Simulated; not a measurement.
# IAs4O5K, r2SCAN: a self-consistent calculation at fixed positions

Program: an electronic-structure code (development build), plane waves with its own PAW datasets. The cell is a crystal's, with a point defect. It was generated, and needn't be a real material.

## Input

Lengths are in Å, energies in eV and positions fractional. Keys for the starting density, mixing and convergence are left out.

```yaml
crystal:
  lattice:
    - [2.530569, 4.611708, -0.01203]
    - [-2.520836, 4.606089, -0.016599]
    - [0.007932, -0.028698, 9.249574]
  atoms:
    - { symbol: I, position: [0.010265, 0.017628, 0.992234] }
    - { symbol: As, position: [0.33865, 0.329821, 0.206812] }
    - { symbol: As, position: [0.679595, 0.662965, 0.208865] }
    - { symbol: As, position: [0.327603, 0.331114, 0.780678] }
    - { symbol: As, position: [0.665391, 0.659335, 0.783673] }
    - { symbol: O, position: [0.517856, 0.491608, 0.311679] }
    - { symbol: O, position: [0.500377, 0.008475, 0.324659] }
    - { symbol: O, position: [0.993048, 0.508735, 0.326948] }
    - { symbol: O, position: [0.984104, 0.507752, 0.671623] }
    - { symbol: O, position: [0.491996, 0.988267, 0.668663] }
    - { symbol: K, position: [0.022459, 0.986681, 0.503651] }
kpoints:
  mp_grid: { grid: [4, 4, 2], shift: [0.0, 0.5, 0.5] }
magnetization:
  spin_polarized: false
scf:
  occupations: { method: fermi_dirac, width: 0.0113 }
  lower_state_search: "off"
hamiltonian:
  pseudopotentials: { kind: paw }
  xc: r2scan
basis:
  ecutwfc: 500
```

## Result

- Free energy: -31370.9242 eV per cell, -2851.9022 eV per atom (its zero depends on the PAW datasets)
- Energy extrapolated to zero smearing: -31370.9242 eV per cell
- Valence electrons: 116
- k-points at the start of the run: 16
- Spin: not polarised

Electrons near each atom are the smooth valence density's integral over a sphere (radii in Å: I 1.40, As 1.40, O 0.95, K 1.40). The spheres may overlap, only waves up to 11 Å⁻¹ are summed, and the values aren't ionic charges.

| Atom | Electrons |
|---|---|
| I 1 | 15.10 |
| As 2 | 14.81 |
| As 3 | 15.04 |
| As 4 | 14.47 |
| As 5 | 14.72 |
| O 6 | 5.78 |
| O 7 | 5.77 |
| O 8 | 5.78 |
| O 9 | 5.81 |
| O 10 | 5.77 |
| K 11 | 7.79 |

Long-wave Fourier components of the smooth valence density, as its integral over the cell times exp(-iG·r), in electrons:

| h k l | d, Å | Re | Im |
|---|---|---|---|
| 0 0 1 | 9.249 | 7.63 | -4.11 |
| 0 0 2 | 4.625 | -38.8 | 1.85 |
| 1 1 0 | 4.609 | -20.9 | -3.81 |
| 1 0 0 | 4.434 | -8.97 | -0.27 |
| 0 1 0 | 4.426 | -10.1 | -1.16 |
| 1 1 -1 | 4.135 | 6.46 | 1.96 |
| 1 1 1 | 4.115 | 10.1 | -5.00 |
| 1 0 -1 | 4.000 | 1.42 | -5.17 |
| 0 1 -1 | 3.999 | 3.10 | -6.95 |
| 1 0 1 | 3.996 | 4.44 | 4.79 |
| 0 1 1 | 3.985 | 1.98 | 2.60 |
| 1 1 -2 | 3.275 | 41.4 | -7.32 |
| 1 1 2 | 3.254 | 41.9 | 4.12 |
| 0 1 -2 | 3.205 | 37.6 | 1.26 |

This state isn't known to be the ground state.
